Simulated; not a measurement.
# K2O4Cr2, r2SCAN: a self-consistent calculation at fixed positions

Program: an electronic-structure code (development build), plane waves with its own PAW datasets. The cell is strained, with displaced atoms. It was generated, and needn't be a real material.

## Input

Lengths are in Å, energies in eV and positions fractional. Keys for the starting density, mixing and convergence are left out.

```yaml
crystal:
  lattice:
    - [4.619923, 2.66408, 0.000357]
    - [-1.542071, 2.667712, -0.001409]
    - [-1.539292, 0.887653, 6.033498]
  atoms:
    - { symbol: K, position: [0.00177, 0.992938, 0.017108] }
    - { symbol: K, position: [0.50258, 0.502769, 0.01849] }
    - { symbol: O, position: [0.116441, 0.68745, 0.671411] }
    - { symbol: O, position: [0.60525, 0.124639, 0.678297] }
    - { symbol: O, position: [0.41412, 0.853649, 0.321243] }
    - { symbol: O, position: [0.905567, 0.368312, 0.3078] }
    - { symbol: Cr, position: [0.229024, 0.262863, 0.48391] }
    - { symbol: Cr, position: [0.747305, 0.772206, 0.488241] }
kpoints:
  mp_grid: { grid: [4, 6, 3], shift: [0.5, 0.5, 0.0] }
magnetization:
  spin_polarized: false
scf:
  occupations: { method: methfessel_paxton, width: 0.0296 }
  lower_state_search: "off"
hamiltonian:
  pseudopotentials: { kind: paw }
  xc: r2scan
basis:
  ecutwfc: 500
```

## Result

- Free energy: -12125.9708 eV per cell, -1515.7463 eV per atom (its zero depends on the PAW datasets)
- Energy extrapolated to zero smearing: -12125.9703 eV per cell
- Valence electrons: 70
- k-points at the start of the run: 36
- Spin: not polarised

Electrons near each atom are the smooth valence density's integral over a sphere (radii in Å: K 1.40, O 0.95, Cr 1.40). The spheres may overlap, only waves up to 11 Å⁻¹ are summed, and the values aren't ionic charges.

| Atom | Electrons |
|---|---|
| K 1 | 7.99 |
| K 2 | 7.99 |
| O 3 | 5.66 |
| O 4 | 5.64 |
| O 5 | 5.72 |
| O 6 | 5.74 |
| Cr 7 | 13.68 |
| Cr 8 | 13.62 |

Long-wave Fourier components of the smooth valence density, as the integral over the cell of the density times exp(-iG·r), in electrons:

| h k l | d, Å | Re | Im |
|---|---|---|---|
| 0 0 1 | 6.034 | -19.4 | -4.09 |
| 1 0 0 | 5.276 | 0.92 | 0.10 |
| 1 0 -1 | 4.294 | -1.11 | 0.68 |
| 1 0 1 | 3.713 | -0.65 | -0.08 |
| 0 0 2 | 3.017 | 16.3 | 0.20 |
| 0 1 0 | 2.986 | 1.70 | 1.51 |
| 0 1 1 | 2.985 | -2.12 | 1.15 |
| 1 0 -2 | 2.801 | 0.74 | -0.07 |
| 1 -1 -1 | 2.640 | -5.72 | -1.10 |
| 1 1 0 | 2.639 | -8.25 | 0.38 |
| 2 0 0 | 2.638 | -2.87 | -3.37 |
| 1 -1 0 | 2.561 | 9.68 | 3.06 |
| 2 0 -1 | 2.558 | 9.38 | 4.33 |
| 1 1 1 | 2.558 | 10.8 | 1.22 |

This state isn't known to be the ground state. Spin polarisation was switched off, and a magnetic state may lie much lower.
